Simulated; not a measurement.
# O8Li2Fe2P2, PBE: a self-consistent calculation at fixed positions

Program: an electronic-structure code (development build), plane waves with its own PAW datasets. The cell is strained, with displaced atoms. It was generated, and needn't be a real material.

## Input

Lengths are in Å, energies in eV and positions fractional. Keys for the starting density, mixing and convergence are left out.

```yaml
crystal:
  lattice:
    - [2.577064, 4.186911, -0.032798]
    - [2.713901, -4.278445, -0.113471]
    - [0.163094, -0.060172, -5.991131]
  atoms:
    - { symbol: O, position: [0.685254, 0.760613, 0.747155] }
    - { symbol: O, position: [0.309155, 0.243119, 0.25323] }
    - { symbol: O, position: [0.761471, 0.697888, 0.24795] }
    - { symbol: O, position: [0.238871, 0.308408, 0.745556] }
    - { symbol: Li, position: [0.679023, 0.321099, 0.742614] }
    - { symbol: Li, position: [0.318035, 0.672285, 0.246422] }
    - { symbol: Fe, position: [0.005709, 0.997006, 0.997713] }
    - { symbol: Fe, position: [0.007057, 0.003291, 0.503161] }
    - { symbol: P, position: [0.349395, 0.654104, 0.747291] }
    - { symbol: P, position: [0.643621, 0.362846, 0.242881] }
    - { symbol: O, position: [0.232616, 0.752437, 0.956089] }
    - { symbol: O, position: [0.759129, 0.241344, 0.453361] }
    - { symbol: O, position: [0.760092, 0.250573, 0.040241] }
    - { symbol: O, position: [0.246236, 0.750677, 0.541983] }
kpoints:
  mp_grid: { grid: [4, 4, 3], shift: [0.0, 0.5, 0.5] }
magnetization:
  spin_polarized: false
scf:
  occupations: { method: fermi_dirac }
  lower_state_search: "off"
hamiltonian:
  pseudopotentials: { kind: paw }
  xc: pbe
basis:
  ecutwfc: 420
```

## Result

- Free energy: -15424.5705 eV per cell, -1101.7550 eV per atom (its zero depends on the PAW datasets)
- Energy extrapolated to zero smearing: -15424.4878 eV per cell
- Valence electrons: 96
- k-points at the start of the run: 24
- Spin: not polarised

Electrons near each atom are the smooth valence density's integral over a sphere (radii in Å: O 0.95, Li 1.40, Fe 1.40, P 1.39). The spheres may overlap, only waves up to 11 Å⁻¹ are summed, and the values aren't ionic charges.

| Atom | Electrons |
|---|---|
| O 1 | 5.96 |
| O 2 | 5.98 |
| O 3 | 5.91 |
| O 4 | 5.86 |
| Li 5 | 3.54 |
| Li 6 | 3.56 |
| Fe 7 | 15.70 |
| Fe 8 | 15.70 |
| P 9 | 10.00 |
| P 10 | 9.71 |
| O 11 | 5.90 |
| O 12 | 5.86 |
| O 13 | 5.87 |
| O 14 | 5.98 |

Long-wave Fourier components of the smooth valence density, as its integral over the cell times exp(-iG·r), in electrons:

| h k l | d, Å | Re | Im |
|---|---|---|---|
| 0 0 1 | 5.984 | -0.22 | 0.48 |
| 0 1 0 | 4.548 | 18.8 | 0.15 |
| 1 0 0 | 4.417 | 19.5 | -1.19 |
| 1 -1 0 | 4.230 | 20.1 | -0.54 |
| 0 1 1 | 3.724 | -6.06 | 1.22 |
| 1 0 1 | 3.616 | 6.29 | 0.70 |
| 0 1 -1 | 3.526 | 5.32 | 0.08 |
| 1 0 -1 | 3.494 | -5.09 | 0.08 |
| 1 -1 -1 | 3.484 | 8.10 | -1.12 |
| 1 -1 1 | 3.425 | -8.42 | -1.22 |
| 0 0 2 | 2.992 | 13.6 | -0.53 |
| 1 1 0 | 2.642 | 27.5 | -0.55 |
| 0 1 2 | 2.567 | 26.4 | 0.27 |
| 1 -2 0 | 2.522 | 22.5 | -0.69 |

This state isn't known to be the ground state.
